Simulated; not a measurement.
# Co2Na4F4, revPBE: a self-consistent calculation at fixed positions

Program: an electronic-structure code (development build), plane waves with its own PAW datasets. The cell is a known structure type with other elements put in, at an estimated volume. It was generated, and needn't be a real material.

## Input

Lengths are in Å, energies in eV and positions fractional. Keys for the starting density, mixing and convergence are left out.

```yaml
crystal:
  lattice:
    - [2.88147125, 0.0, 0.0]
    - [1.44073513, -5.18051659, 0.0]
    - [0.0, 0.0, -8.46048958]
  atoms:
    - { symbol: Co, position: [0.1219, 0.7562, 0.0] }
    - { symbol: Co, position: [0.8781, 0.2438, 0.5] }
    - { symbol: Na, position: [0.3944, 0.2112, 0.1526] }
    - { symbol: Na, position: [0.6056, 0.7888, 0.6526] }
    - { symbol: Na, position: [0.1479, 0.7042, 0.3306] }
    - { symbol: Na, position: [0.8521, 0.2958, 0.8306] }
    - { symbol: F, position: [0.4799, 0.0402, 0.4099] }
    - { symbol: F, position: [0.5201, 0.9598, 0.9099] }
    - { symbol: F, position: [0.2795, 0.441, 0.5922] }
    - { symbol: F, position: [0.7205, 0.559, 0.0922] }
kpoints:
  mp_grid: { grid: [6, 4, 2], shift: [0.0, 0.0, 0.5] }
magnetization:
  spin_polarized: false
scf:
  occupations: { method: fermi_dirac }
  lower_state_search: "off"
hamiltonian:
  pseudopotentials: { kind: paw }
  xc: revpbe
total_charge: -2
basis:
  ecutwfc: 420
```

## Result

- Free energy: -19430.5690 eV per cell, -1943.0569 eV per atom (its zero depends on the PAW datasets)
- Energy extrapolated to zero smearing: -19430.4667 eV per cell
- Valence electrons: 100
- k-points at the start of the run: 14
- Spin: not polarised

Electrons near each atom are the smooth valence density's integral over a sphere (radii in Å: Co 1.39, Na 1.40, F 0.96). The spheres may overlap, only waves up to 11 Å⁻¹ are summed, and the values aren't ionic charges.

| Atom | Electrons |
|---|---|
| Co 1 | 17.33 |
| Co 2 | 17.33 |
| Na 3 | 8.59 |
| Na 4 | 8.59 |
| Na 5 | 8.55 |
| Na 6 | 8.55 |
| F 7 | 6.80 |
| F 8 | 6.80 |
| F 9 | 6.80 |
| F 10 | 6.80 |

Long-wave Fourier components of the smooth valence density, as its integral over the cell times exp(-iG·r), in electrons:

| h k l | d, Å | Re | Im |
|---|---|---|---|
| 0 1 0 | 5.181 | 1.01 | 0.00 |
| 0 1 1 | 4.418 | 1.42 | 20.3 |
| 0 1 -1 | 4.418 | -1.42 | 20.3 |
| 0 0 2 | 4.230 | 26.0 | -1.52 |
| 0 1 2 | 3.277 | 2.36 | 12.8 |
| 0 1 -2 | 3.277 | 2.36 | -12.8 |
| 1 0 0 | 2.776 | 3.14 | 0.00 |
| 1 1 0 | 2.776 | 3.14 | 0.00 |
| 1 0 1 | 2.638 | -10.2 | -6.77 |
| 1 0 -1 | 2.638 | 10.2 | -6.77 |
| 1 1 1 | 2.638 | 10.2 | 6.77 |
| 1 1 -1 | 2.638 | -10.2 | 6.77 |
| 0 2 0 | 2.590 | -28.3 | 0.00 |
| 0 1 3 | 2.477 | -2.60 | 44.6 |

This state isn't known to be the ground state.
